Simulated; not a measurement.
# La2Br6, r2SCAN: a self-consistent calculation at fixed positions

Program: an electronic-structure code (development build), plane waves with its own PAW datasets. The cell is a known structure type with other elements put in, at an estimated volume. It was generated, and needn't be a real material.

## Input

Lengths are in Å, energies in eV and positions fractional. Keys for the starting density, mixing and convergence are left out.

```yaml
crystal:
  lattice:
    - [7.782943, 0.0, 0.0]
    - [-3.891472, 6.740232, 0.0]
    - [0.0, 0.0, 4.339126]
  atoms:
    - { symbol: La, position: [0.3333, 0.6667, 0.25] }
    - { symbol: La, position: [0.6666, 0.3333, 0.75] }
    - { symbol: Br, position: [0.39, 0.3027, 0.25] }
    - { symbol: Br, position: [0.0873, 0.39, 0.75] }
    - { symbol: Br, position: [0.6973, 0.0873, 0.25] }
    - { symbol: Br, position: [0.61, 0.6973, 0.75] }
    - { symbol: Br, position: [0.9127, 0.61, 0.25] }
    - { symbol: Br, position: [0.3027, 0.9127, 0.75] }
kpoints:
  mp_grid: { grid: [3, 3, 4], shift: [0.0, 0.0, 0.5] }
magnetization:
  spin_polarized: false
scf:
  occupations: { method: fermi_dirac }
  lower_state_search: "off"
hamiltonian:
  pseudopotentials: { kind: paw }
  xc: r2scan
basis:
  ecutwfc: 500
```

## Result

- Free energy: -29304.3636 eV per cell, -3663.0455 eV per atom (its zero depends on the PAW datasets)
- Energy extrapolated to zero smearing: -29304.3636 eV per cell
- Valence electrons: 64
- k-points at the start of the run: 10
- Spin: not polarised

Electrons near each atom are the smooth valence density's integral over a sphere (radii in Å: La 1.40, Br 1.40). The spheres may overlap, only waves up to 11 Å⁻¹ are summed, and the values aren't ionic charges.

| Atom | Electrons |
|---|---|
| La 1 | 8.14 |
| La 2 | 8.14 |
| Br 3 | 6.20 |
| Br 4 | 6.20 |
| Br 5 | 6.21 |
| Br 6 | 6.20 |
| Br 7 | 6.20 |
| Br 8 | 6.21 |

Long-wave Fourier components of the smooth valence density, as its integral over the cell times exp(-iG·r), in electrons:

| h k l | d, Å | Re | Im |
|---|---|---|---|
| 0 1 0 | 6.740 | -11.3 | 0.00 |
| 1 -1 0 | 6.740 | -11.4 | 0.00 |
| 1 0 0 | 6.740 | -11.4 | 0.00 |
| 1 -2 0 | 3.892 | 2.00 | 0.00 |
| 1 1 0 | 3.892 | 2.00 | 0.00 |
| 2 -1 0 | 3.892 | 2.00 | 0.01 |
| 0 1 1 | 3.648 | 2.56 | 0.00 |
| 0 1 -1 | 3.648 | -2.56 | 0.00 |
| 1 -1 1 | 3.648 | 2.56 | 0.00 |
| 1 -1 -1 | 3.648 | -2.56 | 0.00 |
| 1 0 1 | 3.648 | -2.56 | 0.00 |
| 1 0 -1 | 3.648 | 2.56 | 0.00 |
| 0 2 0 | 3.370 | -5.61 | 0.00 |
| 2 -2 0 | 3.370 | -5.60 | 0.00 |

This state isn't known to be the ground state.
